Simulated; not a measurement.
# Rh3SmB, a composed functional: a self-consistent calculation at fixed positions

Program: an electronic-structure code (development build), plane waves with its own PAW datasets. The cell matches entry 1511314 of the Crystallography Open Database, at 1.005 times its volume per atom.

## Input

Lengths are in Å, energies in eV and positions fractional. Keys for the starting density, mixing and convergence are left out.

```yaml
crystal:
  lattice:
    - [4.20231, 0.0, 0.0]
    - [0.0, 4.20231, 0.0]
    - [0.0, 0.0, 4.20231]
  atoms:
    - { symbol: Rh, position: [0.0, 0.5, 0.5] }
    - { symbol: Rh, position: [0.5, 0.0, 0.5] }
    - { symbol: Rh, position: [0.5, 0.5, 0.0] }
    - { symbol: Sm, position: [0.0, 0.0, 0.0] }
    - { symbol: B, position: [0.5, 0.5, 0.5] }
kpoints:
  mp_grid: { grid: [4, 4, 4], shift: [0.5, 0.5, 0.5] }
magnetization:
  spin_polarized: false
scf:
  occupations: { method: fermi_dirac }
  lower_state_search: standard
hamiltonian:
  pseudopotentials: { kind: paw }
  xc: { exchange: r2scan, correlation: pbe }
basis:
  ecutwfc: 500
```

## Result

- Free energy: -27656.3616 eV per cell, -5531.2723 eV per atom (its zero depends on the PAW datasets)
- Energy extrapolated to zero smearing: -27656.2115 eV per cell
- Valence electrons: 70
- k-points at the start of the run: 32 (the crystal's symmetry wasn't imposed)
- Spin: not polarised

Electrons near each atom are the smooth valence density's integral over a sphere (radii in Å: Rh 1.40, Sm 1.40, B 1.15). The spheres may overlap, only waves up to 11 Å⁻¹ are summed, and the values aren't ionic charges.

| Atom | Electrons |
|---|---|
| Rh 1 | 16.49 |
| Rh 2 | 16.49 |
| Rh 3 | 16.49 |
| Sm 4 | 13.80 |
| B 5 | 3.39 |

Long-wave Fourier components of the smooth valence density, as its integral over the cell times exp(-iG·r), in electrons:

| h k l | d, Å | Re | Im |
|---|---|---|---|
| 0 0 1 | 4.202 | -4.02 | 0.00 |
| 0 1 0 | 4.202 | -4.02 | 0.00 |
| 1 0 0 | 4.202 | -4.02 | 0.00 |
| 0 1 1 | 2.971 | -0.80 | 0.00 |
| 0 1 -1 | 2.971 | -0.80 | 0.00 |
| 1 0 1 | 2.971 | -0.80 | 0.00 |
| 1 0 -1 | 2.971 | -0.80 | 0.00 |
| 1 1 0 | 2.971 | -0.80 | 0.00 |
| 1 -1 0 | 2.971 | -0.80 | 0.00 |
| 1 1 1 | 2.426 | 31.8 | 0.00 |
| 1 1 -1 | 2.426 | 31.8 | 0.00 |
| 1 -1 1 | 2.426 | 31.8 | 0.00 |
| 1 -1 -1 | 2.426 | 31.8 | 0.00 |
| 0 0 2 | 2.101 | 27.6 | 0.00 |

This state isn't known to be the ground state.
